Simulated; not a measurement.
# Fe5Th, PBE: a self-consistent calculation at fixed positions

Program: an electronic-structure code (development build), plane waves with its own PAW datasets. The cell is strained, with displaced atoms. It was generated, and needn't be a real material.

## Input

Lengths are in Å, energies in eV and positions fractional. Keys for the starting density, mixing and convergence are left out.

```yaml
crystal:
  lattice:
    - [4.955017, -0.079946, -0.028404]
    - [-2.546744, 4.587531, 0.058503]
    - [-0.022475, 0.040476, 4.086795]
  atoms:
    - { symbol: Fe, position: [0.33905, 0.674078, 0.022523] }
    - { symbol: Fe, position: [0.676933, 0.354401, 0.009317] }
    - { symbol: Fe, position: [0.515887, 0.00672, 0.502089] }
    - { symbol: Fe, position: [0.500973, 0.480006, 0.506253] }
    - { symbol: Fe, position: [0.995191, 0.51156, 0.487753] }
    - { symbol: Th, position: [0.014055, 0.012595, 0.982193] }
kpoints:
  mp_grid: { grid: [4, 4, 5], shift: [0.0, 0.0, 0.0] }
magnetization:
  spin_polarized: false
scf:
  occupations: { method: fermi_dirac, width: 0.0243 }
  lower_state_search: "off"
hamiltonian:
  pseudopotentials: { kind: paw }
  xc: pbe
basis:
  ecutwfc: 420
```

## Result

- Free energy: -35634.4532 eV per cell, -5939.0755 eV per atom (its zero depends on the PAW datasets)
- Energy extrapolated to zero smearing: -35634.4368 eV per cell
- Valence electrons: 92
- k-points at the start of the run: 42
- Spin: not polarised

Electrons near each atom are the smooth valence density's integral over a sphere (radii in Å: Fe 1.40, Th 1.40). The spheres may overlap, only waves up to 11 Å⁻¹ are summed, and the values aren't ionic charges.

| Atom | Electrons |
|---|---|
| Fe 1 | 15.83 |
| Fe 2 | 15.93 |
| Fe 3 | 15.78 |
| Fe 4 | 15.89 |
| Fe 5 | 15.91 |
| Th 6 | 8.60 |

Long-wave Fourier components of the smooth valence density, as the integral over the cell of the density times exp(-iG·r), in electrons:

| h k l | d, Å | Re | Im |
|---|---|---|---|
| 0 1 0 | 4.545 | -21.1 | -0.56 |
| 1 -1 0 | 4.407 | -19.6 | -2.97 |
| 1 0 0 | 4.293 | -19.8 | 1.90 |
| 0 0 1 | 4.086 | -7.03 | -2.26 |
| 0 1 1 | 3.068 | 4.15 | 4.04 |
| 1 -1 -1 | 3.025 | 3.74 | -1.26 |
| 0 1 -1 | 3.010 | 1.83 | -0.36 |
| 1 -1 1 | 2.969 | 5.09 | 4.18 |
| 1 0 -1 | 2.960 | 4.71 | -1.34 |
| 1 0 1 | 2.960 | 3.27 | -1.15 |
| 1 -2 0 | 2.621 | 13.1 | 7.57 |
| 1 1 0 | 2.550 | 12.5 | -0.18 |
| 2 -1 0 | 2.477 | 12.4 | -1.94 |
| 0 2 0 | 2.273 | 21.6 | 1.33 |

This state isn't known to be the ground state. Spin polarisation was switched off, and a magnetic state may lie much lower.
